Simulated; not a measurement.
# As4BrO6K, r2SCAN: a self-consistent calculation at fixed positions

Program: an electronic-structure code (development build), plane waves with its own PAW datasets. The cell is a known structure type with other elements put in, at an estimated volume, with no exact symmetry. It was generated, and needn't be a real material.

## Input

Lengths are in Å, energies in eV and positions fractional. Keys for the starting density, mixing and convergence are left out.

```yaml
crystal:
  lattice:
    - [2.70475799, 4.55039604, -0.00294519]
    - [-2.61885553, 4.50079956, -0.0784923]
    - [0.12883361, -0.08018071, 9.08285491]
  atoms:
    - { symbol: As, position: [0.328366, 0.333255, 0.207568] }
    - { symbol: As, position: [0.686799, 0.643997, 0.204102] }
    - { symbol: As, position: [0.334842, 0.303331, 0.810941] }
    - { symbol: As, position: [0.650228, 0.681732, 0.786857] }
    - { symbol: Br, position: [0.023152, 0.980054, 0.989848] }
    - { symbol: O, position: [0.469178, 0.482319, 0.304078] }
    - { symbol: O, position: [0.468772, 0.024695, 0.321017] }
    - { symbol: O, position: [0.007853, 0.501486, 0.298807] }
    - { symbol: O, position: [0.992919, 0.481305, 0.698755] }
    - { symbol: O, position: [0.522588, 0.962069, 0.688022] }
    - { symbol: O, position: [0.444131, 0.501011, 0.668671] }
    - { symbol: K, position: [0.981436, 0.002426, 0.502199] }
kpoints:
  mp_grid: { grid: [4, 4, 2], shift: [0.5, 0.0, 0.5] }
magnetization:
  spin_polarized: false
scf:
  occupations: { method: cold, width: 0.0141 }
  lower_state_search: "off"
hamiltonian:
  pseudopotentials: { kind: paw }
  xc: r2scan
basis:
  ecutwfc: 500
```

## Result

- Free energy: -27203.2157 eV per cell, -2266.9346 eV per atom (its zero depends on the PAW datasets)
- Energy extrapolated to zero smearing: -27203.2157 eV per cell
- Valence electrons: 112
- k-points at the start of the run: 16
- Spin: not polarised

Electrons near each atom are the smooth valence density's integral over a sphere (radii in Å: As 1.40, Br 1.40, O 0.95, K 1.40). The spheres may overlap, only waves up to 11 Å⁻¹ are summed, and the values aren't ionic charges.

| Atom | Electrons |
|---|---|
| As 1 | 16.43 |
| As 2 | 14.55 |
| As 3 | 14.38 |
| As 4 | 15.60 |
| Br 5 | 6.06 |
| O 6 | 5.98 |
| O 7 | 5.73 |
| O 8 | 5.95 |
| O 9 | 5.77 |
| O 10 | 5.97 |
| O 11 | 5.62 |
| K 12 | 7.78 |

Long-wave Fourier components of the smooth valence density, as its integral over the cell times exp(-iG·r), in electrons:

| h k l | d, Å | Re | Im |
|---|---|---|---|
| 0 0 1 | 9.079 | 1.27 | -0.04 |
| 1 0 0 | 4.626 | -22.5 | -3.34 |
| 0 1 0 | 4.549 | -21.9 | -1.62 |
| 0 0 2 | 4.540 | -50.7 | 0.46 |
| 1 1 0 | 4.524 | -25.5 | 1.16 |
| 1 0 1 | 4.148 | -4.49 | -2.93 |
| 0 1 -1 | 4.123 | -1.79 | -5.72 |
| 1 0 -1 | 4.096 | -2.46 | 0.49 |
| 1 1 -1 | 4.079 | -8.74 | 0.15 |
| 1 1 1 | 4.020 | -3.21 | -2.19 |
| 0 1 1 | 4.013 | -7.75 | 4.00 |
| 0 1 -2 | 3.269 | 28.6 | -3.52 |
| 1 0 2 | 3.265 | 33.4 | -0.45 |
| 1 1 -2 | 3.234 | 36.6 | 4.09 |

This state isn't known to be the ground state.
